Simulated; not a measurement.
# Sc2CoC4, a composed functional: a self-consistent calculation at fixed positions

Program: an electronic-structure code (development build), plane waves with its own PAW datasets. The cell is a crystal's, with a point defect. It was generated, and needn't be a real material.

## Input

Lengths are in Å, energies in eV and positions fractional. Keys for the starting density, mixing and convergence are left out.

```yaml
crystal:
  lattice:
    - [-0.02123, 4.301678, 0.024669]
    - [3.357334, -0.016435, -0.013914]
    - [1.692693, 2.108802, -5.837075]
  atoms:
    - { symbol: Sc, position: [0.018228, 0.517778, 0.992648] }
    - { symbol: Sc, position: [0.309549, 0.340254, 0.379365] }
    - { symbol: Co, position: [0.480814, 0.982998, 0.999452] }
    - { symbol: C, position: [0.047285, 0.869415, 0.259033] }
    - { symbol: C, position: [0.690026, 0.90293, 0.264301] }
    - { symbol: C, position: [0.948323, 0.113064, 0.745153] }
    - { symbol: C, position: [0.29339, 0.117445, 0.752661] }
kpoints:
  mp_grid: { grid: [3, 4, 2], shift: [0, 0, 0] }
magnetization:
  spin_polarized: false
scf:
  occupations: { method: gaussian, width: 0.0194 }
hamiltonian:
  pseudopotentials: { kind: paw }
  xc:
    exchange: pbe
    correlation: pbe
    exx: { coeff: 0.437, omega: 0.294 }
total_charge: 1
basis:
  ecutwfc: 420
```

## Result

The hybrid ran on the mesh above. Its free energy and density were then corrected to a 5×6×3 mesh, by adding the change that a PBE run showed between the two meshes.

- Free energy: -10405.6341 eV per cell, -1486.5192 eV per atom (its zero depends on the PAW datasets)
- Valence electrons: 54
- k-points at the start of the run: 14
- Spin: not polarised

Electrons near each atom are the smooth valence density's integral over a sphere (radii in Å: Sc 1.40, Co 1.39, C 1.06). The spheres may overlap, only waves up to 11 Å⁻¹ are summed, and the values aren't ionic charges.

| Atom | Electrons |
|---|---|
| Sc 1 | 9.76 |
| Sc 2 | 9.70 |
| Co 3 | 17.23 |
| C 4 | 3.92 |
| C 5 | 3.85 |
| C 6 | 3.81 |
| C 7 | 3.89 |

Long-wave Fourier components of the smooth valence density, as its integral over the cell times exp(-iG·r), in electrons:

| h k l | d, Å | Re | Im |
|---|---|---|---|
| 0 0 1 | 5.842 | 17.4 | -5.76 |
| 1 0 0 | 4.052 | -5.62 | -9.79 |
| 1 0 1 | 4.022 | -5.80 | 4.74 |
| 0 1 1 | 3.234 | 11.4 | 8.05 |
| 0 1 0 | 3.220 | 10.4 | -3.32 |
| 0 0 2 | 2.921 | 9.93 | 7.24 |
| 1 0 -1 | 2.904 | -3.65 | -0.41 |
| 1 0 2 | 2.871 | -3.51 | -4.16 |
| 1 -1 0 | 2.659 | -8.65 | 0.97 |
| 1 1 1 | 2.634 | -7.51 | -2.80 |
| 0 1 2 | 2.553 | 4.48 | -1.14 |
| 0 1 -1 | 2.533 | 6.18 | 3.13 |
| 1 -1 -1 | 2.433 | -20.8 | 2.12 |
| 1 -1 1 | 2.408 | -18.9 | -4.09 |

This state isn't known to be the ground state.
